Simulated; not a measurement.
# Ir, a composed functional: a self-consistent calculation at fixed positions

Program: an electronic-structure code (development build), plane waves with its own PAW datasets. The system is an isolated atom, molecule or cluster in a periodic box.

## Input

Lengths are in Å, energies in eV and positions fractional. Keys for the starting density, mixing and convergence are left out.

```yaml
crystal:
  lattice:
    - [7.989159, 0.0, 0.0]
    - [0.0, 7.832498, 0.0]
    - [0.0, 0.0, 7.74055]
  atoms:
    - { symbol: Ir, position: [0.5, 0.5, 0.5], spin: 3.0 }
kpoints:
  mp_grid: { grid: [1, 1, 1], shift: [0.0, 0.0, 0.0] }
magnetization:
  spin_polarized: true
scf:
  occupations: { method: fermi_dirac, width: 0.0299 }
hamiltonian:
  pseudopotentials: { kind: paw }
  xc: { exchange: { pbe: 0.57, b88: 0.43 }, correlation: pbe }
basis:
  ecutwfc: 420
```

## Result

- Free energy: -11945.0853 eV per cell, -11945.0853 eV per atom (its zero depends on the PAW datasets)
- Energy extrapolated to zero smearing: -11945.0809 eV per cell
- Valence electrons: 17
- k-points at the start of the run: 1 (the crystal's symmetry wasn't imposed)
- Spin: collinear
- Total spin moment of the cell: about 3.0 μB

Electrons near each atom are the smooth valence density's integral over a sphere (radii in Å: Ir 1.40). The spheres may overlap, only waves up to 11 Å⁻¹ are summed, and the values aren't ionic charges. The spin moments are the program's own, from other spheres that don't overlap.

| Atom | Electrons | Spin moment, μB |
|---|---|---|
| Ir 1 | 15.26 | 3.00 |

Long-wave Fourier components of the smooth valence density, as its integral over the cell times exp(-iG·r), in electrons:

| h k l | d, Å | Re | Im |
|---|---|---|---|
| 1 0 0 | 7.989 | -15.6 | 0.00 |
| 0 1 0 | 7.832 | -15.5 | 0.00 |
| 0 0 1 | 7.741 | -15.5 | 0.00 |
| 1 1 0 | 5.593 | 14.4 | 0.00 |
| 1 -1 0 | 5.593 | 14.2 | 0.00 |
| 1 0 1 | 5.559 | 14.3 | 0.00 |
| 1 0 -1 | 5.559 | 14.2 | 0.00 |
| 0 1 1 | 5.506 | 14.1 | 0.00 |
| 0 1 -1 | 5.506 | 14.3 | 0.00 |
| 1 1 1 | 4.533 | -13.2 | 0.00 |
| 1 1 -1 | 4.533 | -13.2 | 0.00 |
| 1 -1 1 | 4.533 | -13.2 | 0.00 |
| 1 -1 -1 | 4.533 | -13.0 | 0.00 |
| 2 0 0 | 3.995 | 12.3 | 0.00 |

This state isn't known to be the ground state.
